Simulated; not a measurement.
# Ga6Nb10, r2SCAN: a self-consistent calculation at fixed positions

Program: an electronic-structure code (development build), plane waves with its own PAW datasets. The cell matches entry 1522304 of the Crystallography Open Database, at 1.034 times its volume per atom.

## Input

Lengths are in Å, energies in eV and positions fractional. Keys for the starting density, mixing and convergence are left out.

```yaml
crystal:
  lattice:
    - [-5.20850551, 5.20850551, 2.55849314]
    - [5.20850551, -5.20850551, 2.55849314]
    - [5.20850551, 5.20850551, -2.55849314]
  atoms:
    - { symbol: Ga, position: [0.6654, 0.1654, 0.8308] }
    - { symbol: Ga, position: [0.1654, 0.3346, 0.5] }
    - { symbol: Ga, position: [0.3346, 0.8346, 0.1692] }
    - { symbol: Ga, position: [0.8346, 0.6654, 0.5] }
    - { symbol: Nb, position: [0.2215, 0.0761, 0.2976] }
    - { symbol: Nb, position: [0.0761, 0.7785, 0.8546] }
    - { symbol: Nb, position: [0.7785, 0.9239, 0.7024] }
    - { symbol: Nb, position: [0.9239, 0.2215, 0.1454] }
    - { symbol: Nb, position: [0.2785, 0.5761, 0.8546] }
    - { symbol: Nb, position: [0.4239, 0.2785, 0.7024] }
    - { symbol: Nb, position: [0.7215, 0.4239, 0.1454] }
    - { symbol: Nb, position: [0.5761, 0.7215, 0.2976] }
    - { symbol: Ga, position: [0.0, 0.0, 0.0] }
    - { symbol: Ga, position: [0.5, 0.5, 0.0] }
    - { symbol: Nb, position: [0.75, 0.25, 0.5] }
    - { symbol: Nb, position: [0.25, 0.75, 0.5] }
kpoints:
  mp_grid: { grid: [4, 4, 3], shift: [0.0, 0.0, 0.5] }
magnetization:
  spin_polarized: false
scf:
  occupations: { method: fermi_dirac }
  lower_state_search: "off"
hamiltonian:
  pseudopotentials: { kind: paw }
  xc: r2scan
basis:
  ecutwfc: 500
```

## Result

- Free energy: -68379.3885 eV per cell, -4273.7118 eV per atom (its zero depends on the PAW datasets)
- Energy extrapolated to zero smearing: -68379.2073 eV per cell
- Valence electrons: 208
- k-points at the start of the run: 17
- Spin: not polarised

Electrons near each atom are the smooth valence density's integral over a sphere (radii in Å: Ga 1.40, Nb 1.40). The spheres may overlap, only waves up to 11 Å⁻¹ are summed, and the values aren't ionic charges.

| Atom | Electrons |
|---|---|
| Ga 1 | 12.43 |
| Ga 2 | 12.43 |
| Ga 3 | 12.43 |
| Ga 4 | 12.43 |
| Nb 5 | 11.27 |
| Nb 6 | 11.27 |
| Nb 7 | 11.27 |
| Nb 8 | 11.27 |
| Nb 9 | 11.27 |
| Nb 10 | 11.27 |
| Nb 11 | 11.27 |
| Nb 12 | 11.27 |
| Ga 13 | 12.79 |
| Ga 14 | 12.79 |
| Nb 15 | 11.48 |
| Nb 16 | 11.48 |

Long-wave Fourier components of the smooth valence density, as its integral over the cell times exp(-iG·r), in electrons:

| h k l | d, Å | Re | Im |
|---|---|---|---|
| 0 0 1 | 7.366 | 3.31 | 0.00 |
| 1 -1 0 | 7.366 | 3.31 | 0.00 |
| 1 -1 1 | 5.208 | 6.45 | 0.00 |
| 1 -1 -1 | 5.208 | 6.45 | 0.00 |
| 0 0 2 | 3.683 | 10.4 | 0.00 |
| 2 -2 0 | 3.683 | 10.4 | 0.00 |
| 0 1 1 | 3.445 | 9.54 | 0.00 |
| 0 1 -2 | 3.445 | -9.54 | 0.00 |
| 1 0 1 | 3.445 | -9.54 | 0.00 |
| 1 0 -2 | 3.445 | 9.54 | 0.00 |
| 1 -2 0 | 3.445 | -9.54 | 0.00 |
| 1 -2 1 | 3.445 | 9.54 | 0.00 |
| 2 -1 0 | 3.445 | 9.54 | 0.00 |
| 2 -1 -1 | 3.445 | -9.54 | 0.00 |

This state isn't known to be the ground state.
